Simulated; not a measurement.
# Na2Al2As8, r2SCAN: a self-consistent calculation at fixed positions

Program: an electronic-structure code (development build), plane waves with its own PAW datasets. The cell is a known structure type with other elements put in, at an estimated volume. It was generated, and needn't be a real material.

## Input

Lengths are in Å, energies in eV and positions fractional. Keys for the starting density, mixing and convergence are left out.

```yaml
crystal:
  lattice:
    - [0.0, 6.033211, 0.0]
    - [6.033211, 0.0, 0.0]
    - [3.016606, 3.016606, -6.595312]
  atoms:
    - { symbol: Na, position: [0.375, 0.125, 0.75] }
    - { symbol: Na, position: [0.625, 0.875, 0.25] }
    - { symbol: Al, position: [0.875, 0.625, 0.75] }
    - { symbol: Al, position: [0.125, 0.375, 0.25] }
    - { symbol: As, position: [0.6367, 0.3026, 0.92] }
    - { symbol: As, position: [0.8026, 0.4433, 0.42] }
    - { symbol: As, position: [0.9433, 0.7774, 0.92] }
    - { symbol: As, position: [0.2774, 0.1367, 0.42] }
    - { symbol: As, position: [0.3633, 0.6974, 0.08] }
    - { symbol: As, position: [0.1974, 0.5567, 0.58] }
    - { symbol: As, position: [0.0567, 0.2226, 0.08] }
    - { symbol: As, position: [0.7226, 0.8633, 0.58] }
kpoints:
  mp_grid: { grid: [4, 4, 3], shift: [0.0, 0.0, 0.5] }
magnetization:
  spin_polarized: false
scf:
  occupations: { method: fermi_dirac }
  lower_state_search: "off"
hamiltonian:
  pseudopotentials: { kind: paw }
  xc: r2scan
basis:
  ecutwfc: 500
```

## Result

- Free energy: -42961.6634 eV per cell, -3580.1386 eV per atom (its zero depends on the PAW datasets)
- Energy extrapolated to zero smearing: -42961.5336 eV per cell
- Valence electrons: 144
- k-points at the start of the run: 26
- Spin: not polarised

Electrons near each atom are the smooth valence density's integral over a sphere (radii in Å: Na 1.40, Al 1.40, As 1.40). The spheres may overlap, only waves up to 11 Å⁻¹ are summed, and the values aren't ionic charges.

| Atom | Electrons |
|---|---|
| Na 1 | 8.46 |
| Na 2 | 8.46 |
| Al 3 | 4.12 |
| Al 4 | 4.12 |
| As 5 | 14.07 |
| As 6 | 14.07 |
| As 7 | 14.07 |
| As 8 | 14.07 |
| As 9 | 14.07 |
| As 10 | 14.07 |
| As 11 | 14.07 |
| As 12 | 14.07 |

Long-wave Fourier components of the smooth valence density, as its integral over the cell times exp(-iG·r), in electrons:

| h k l | d, Å | Re | Im |
|---|---|---|---|
| 0 1 0 | 5.487 | -2.82 | 0.00 |
| 0 1 1 | 5.487 | -2.81 | 0.00 |
| 1 0 0 | 5.487 | 2.81 | 0.00 |
| 1 0 1 | 5.487 | -2.82 | 0.00 |
| 1 1 2 | 3.582 | 18.2 | 0.00 |
| 1 -1 1 | 3.582 | 18.2 | 0.00 |
| 1 -1 -1 | 3.582 | -18.2 | 0.00 |
| 1 1 0 | 3.582 | -18.2 | 0.00 |
| 0 1 2 | 3.553 | 6.20 | 0.00 |
| 0 1 -1 | 3.553 | 6.20 | 0.00 |
| 1 0 2 | 3.553 | -6.20 | 0.00 |
| 1 0 -1 | 3.553 | 6.20 | 0.00 |
| 0 0 2 | 3.298 | 30.1 | 0.00 |
| 0 2 1 | 3.017 | -39.2 | 0.00 |

This state isn't known to be the ground state.
